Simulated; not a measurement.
# ReTl2Br6, a composed functional: a self-consistent calculation at fixed positions

Program: an electronic-structure code (development build), plane waves with its own PAW datasets. The cell is a known structure type with other elements put in, then strained and with its atoms displaced. It was generated, and needn't be a real material.

## Input

Lengths are in Å, energies in eV and positions fractional. Keys for the starting density, mixing and convergence are left out.

```yaml
crystal:
  lattice:
    - [7.170188, -0.052124, 0.049797]
    - [-3.630235, 6.354696, -0.110527]
    - [-3.557891, 2.051718, 5.973744]
  atoms:
    - { symbol: Re, position: [0.50625, 0.50158, 0.504792] }
    - { symbol: Tl, position: [0.770707, 0.23943, 0.293296] }
    - { symbol: Tl, position: [0.237798, 0.769818, 0.701602] }
    - { symbol: Br, position: [0.367524, 0.26321, 0.253575] }
    - { symbol: Br, position: [0.730446, 0.848569, 0.25568] }
    - { symbol: Br, position: [0.15858, 0.633068, 0.252859] }
    - { symbol: Br, position: [0.62873, 0.729784, 0.73871] }
    - { symbol: Br, position: [0.264116, 0.152946, 0.737419] }
    - { symbol: Br, position: [0.847763, 0.37629, 0.74082] }
kpoints:
  mp_grid: { grid: [3, 3, 3], shift: [0.0, 0.5, 0.0] }
magnetization:
  spin_polarized: false
scf:
  occupations: { method: fermi_dirac }
  lower_state_search: "off"
hamiltonian:
  pseudopotentials: { kind: paw }
  xc:
    exchange: { pbe: { weight: 1.0, kappa: 0.631, mu: 0.2129 } }
    correlation: pbesol
basis:
  ecutwfc: 420
```

## Result

- Free energy: -50453.9198 eV per cell, -5605.9911 eV per atom (its zero depends on the PAW datasets)
- Energy extrapolated to zero smearing: -50453.7823 eV per cell
- Valence electrons: 83
- k-points at the start of the run: 14
- Spin: not polarised

Electrons near each atom are the smooth valence density's integral over a sphere (radii in Å: Re 1.40, Tl 1.40, Br 1.40). The spheres may overlap, only waves up to 11 Å⁻¹ are summed, and the values aren't ionic charges.

| Atom | Electrons |
|---|---|
| Re 1 | 13.41 |
| Tl 2 | 11.20 |
| Tl 3 | 11.20 |
| Br 4 | 6.06 |
| Br 5 | 6.08 |
| Br 6 | 6.07 |
| Br 7 | 6.11 |
| Br 8 | 6.08 |
| Br 9 | 6.09 |

Long-wave Fourier components of the smooth valence density, as its integral over the cell times exp(-iG·r), in electrons:

| h k l | d, Å | Re | Im |
|---|---|---|---|
| 0 0 1 | 6.025 | -20.3 | 0.20 |
| 0 1 0 | 6.023 | -13.0 | 0.23 |
| 1 -1 -1 | 5.882 | -13.6 | -0.23 |
| 1 0 0 | 5.862 | -12.8 | 0.17 |
| 1 -1 0 | 5.217 | -2.13 | -0.42 |
| 0 1 1 | 5.117 | -2.39 | -0.63 |
| 1 0 -1 | 5.116 | -2.01 | 0.35 |
| 0 1 -1 | 3.725 | 21.0 | -0.07 |
| 1 -2 -1 | 3.658 | 16.0 | 0.67 |
| 1 0 1 | 3.649 | 20.7 | -0.75 |
| 1 -1 -2 | 3.623 | 20.8 | 0.13 |
| 1 1 0 | 3.613 | 16.0 | -1.71 |
| 2 -1 -1 | 3.585 | 16.0 | -0.96 |
| 1 -2 0 | 3.170 | 1.52 | 0.29 |

This state isn't known to be the ground state.
